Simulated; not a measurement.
# I2CH2P, RPBE: a self-consistent calculation at fixed positions

Program: an electronic-structure code (development build), plane waves with its own PAW datasets. The cell is a crystal's, with a point defect. It was generated, and needn't be a real material.

## Input

Lengths are in Å, energies in eV and positions fractional. Keys for the starting density, mixing and convergence are left out.

```yaml
crystal:
  lattice:
    - [-3.842003, -0.022166, 2.521225]
    - [3.818469, 0.030826, 2.484966]
    - [0.035603, 6.87427, 2.515022]
  atoms:
    - { symbol: I, position: [0.092262, 0.101377, 0.262018] }
    - { symbol: I, position: [0.385559, 0.336521, 0.732826] }
    - { symbol: C, position: [0.997917, 0.967307, 0.003727] }
    - { symbol: H, position: [0.733577, 0.94866, 0.013869] }
    - { symbol: H, position: [0.977613, 0.752706, 0.995526] }
    - { symbol: P, position: [0.468986, 0.735856, 0.273378] }
kpoints:
  mp_grid: { grid: [5, 5, 3], shift: [0.5, 0.5, 0.0] }
magnetization:
  spin_polarized: false
scf:
  occupations: { method: methfessel_paxton, width: 0.1971 }
  lower_state_search: "off"
hamiltonian:
  pseudopotentials: { kind: paw }
  xc: rpbe
total_charge: -2
basis:
  ecutwfc: 420
```

## Result

- Free energy: -16069.3712 eV per cell, -2678.2285 eV per atom (its zero depends on the PAW datasets)
- Energy extrapolated to zero smearing: -16069.3685 eV per cell
- Valence electrons: 47
- k-points at the start of the run: 38
- Spin: not polarised

Electrons near each atom are the smooth valence density's integral over a sphere (radii in Å: I 1.40, C 1.06, H 0.66, P 1.39). The spheres may overlap, only waves up to 11 Å⁻¹ are summed, and the values aren't ionic charges.

| Atom | Electrons |
|---|---|
| I 1 | 15.33 |
| I 2 | 15.32 |
| C 3 | 4.36 |
| H 4 | 0.82 |
| H 5 | 1.08 |
| P 6 | 4.63 |

Long-wave Fourier components of the smooth valence density, as its integral over the cell times exp(-iG·r), in electrons:

| h k l | d, Å | Re | Im |
|---|---|---|---|
| 0 0 1 | 6.869 | 1.98 | -4.39 |
| 1 0 0 | 4.029 | 1.68 | -14.7 |
| 1 0 1 | 4.019 | 5.20 | -14.4 |
| 0 1 1 | 4.004 | 9.82 | -13.3 |
| 0 1 0 | 3.981 | 6.80 | -13.5 |
| 1 -1 0 | 3.830 | 26.4 | -0.77 |
| 0 0 2 | 3.435 | -20.3 | -0.27 |
| 1 -1 -1 | 3.365 | -5.33 | -0.31 |
| 1 -1 1 | 3.326 | 7.18 | -0.78 |
| 1 0 -1 | 3.106 | 2.66 | 16.6 |
| 0 1 2 | 3.100 | -1.26 | 16.5 |
| 1 0 2 | 3.092 | 3.51 | 15.8 |
| 0 1 -1 | 3.068 | -1.58 | 15.9 |
| 1 -1 -2 | 2.575 | -13.5 | 1.13 |

This state isn't known to be the ground state.
